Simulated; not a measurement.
# Co4Pr4Al2, r2SCAN: a self-consistent calculation at fixed positions

Program: an electronic-structure code (development build), plane waves with its own PAW datasets. The cell is a slab in vacuum. It was generated, and needn't be a real material.

## Input

Lengths are in Å, energies in eV and positions fractional. Keys for the starting density, mixing and convergence are left out.

```yaml
crystal:
  lattice:
    - [8.419168, 0.0, 0.0]
    - [0.724091, 5.446236, 0.0]
    - [0.0, 0.0, 20.758541]
  atoms:
    - { symbol: Co, position: [0.177482, 0.296965, 0.53715192] }
    - { symbol: Co, position: [0.723094, 0.129631, 0.59052999] }
    - { symbol: Co, position: [0.043126, 0.048368, 0.420916] }
    - { symbol: Co, position: [0.745507, 0.711874, 0.58216523] }
    - { symbol: Pr, position: [0.493831, 0.47014, 0.51537092] }
    - { symbol: Pr, position: [0.163885, 0.520694, 0.40947001] }
    - { symbol: Pr, position: [0.713338, 0.92206, 0.44690949] }
    - { symbol: Pr, position: [0.03148, 0.863718, 0.54895651] }
    - { symbol: Al, position: [0.310051, 0.036032, 0.45425801] }
    - { symbol: Al, position: [0.873369, 0.379469, 0.51032487] }
kpoints:
  mp_grid: { grid: [2, 4, 1], shift: [0.0, 0.5, 0.0] }
magnetization:
  spin_polarized: false
scf:
  occupations: { method: cold, width: 0.2398 }
hamiltonian:
  pseudopotentials: { kind: paw }
  xc: r2scan
efield:
  axis: 3
  dipole_correction: true
  amplitude: -0.129
basis:
  ecutwfc: 500
```

## Result

- Free energy: -49387.7146 eV per cell, -4938.7715 eV per atom (its zero depends on the PAW datasets)
- Energy extrapolated to zero smearing: -49387.5717 eV per cell
- Valence electrons: 126
- k-points at the start of the run: 4
- Spin: not polarised

Electrons near each atom are the smooth valence density's integral over a sphere (radii in Å: Co 1.39, Pr 1.40, Al 1.40). The spheres may overlap, only waves up to 11 Å⁻¹ are summed, and the values aren't ionic charges.

| Atom | Electrons |
|---|---|
| Co 1 | 16.50 |
| Co 2 | 16.39 |
| Co 3 | 16.54 |
| Co 4 | 16.51 |
| Pr 5 | 10.38 |
| Pr 6 | 10.42 |
| Pr 7 | 10.38 |
| Pr 8 | 10.47 |
| Al 9 | 2.15 |
| Al 10 | 2.12 |

Long-wave Fourier components of the smooth valence density, as the integral over the cell of the density times exp(-iG·r), in electrons:

| h k l | d, Å | Re | Im |
|---|---|---|---|
| 0 0 1 | 20.759 | -113 | 6.81 |
| 0 0 2 | 10.379 | 80.1 | -12.7 |
| 1 0 0 | 8.346 | 23.6 | 11.5 |
| 1 0 1 | 7.743 | -37.6 | -16.0 |
| 1 0 -1 | 7.743 | -3.65 | -1.62 |
| 0 0 3 | 6.920 | -37.0 | 16.7 |
| 1 0 2 | 6.504 | 39.7 | 13.1 |
| 1 0 -2 | 6.504 | -14.3 | -9.81 |
| 0 1 0 | 5.446 | 13.6 | -6.20 |
| 1 0 3 | 5.327 | -28.4 | -3.25 |
| 1 0 -3 | 5.327 | 23.7 | 18.8 |
| 0 1 1 | 5.268 | -11.4 | 4.54 |
| 0 1 -1 | 5.268 | -11.3 | 7.80 |
| 0 0 4 | 5.190 | -3.20 | -18.1 |

This state isn't known to be the ground state. Spin polarisation was switched off, and a magnetic state may lie much lower.
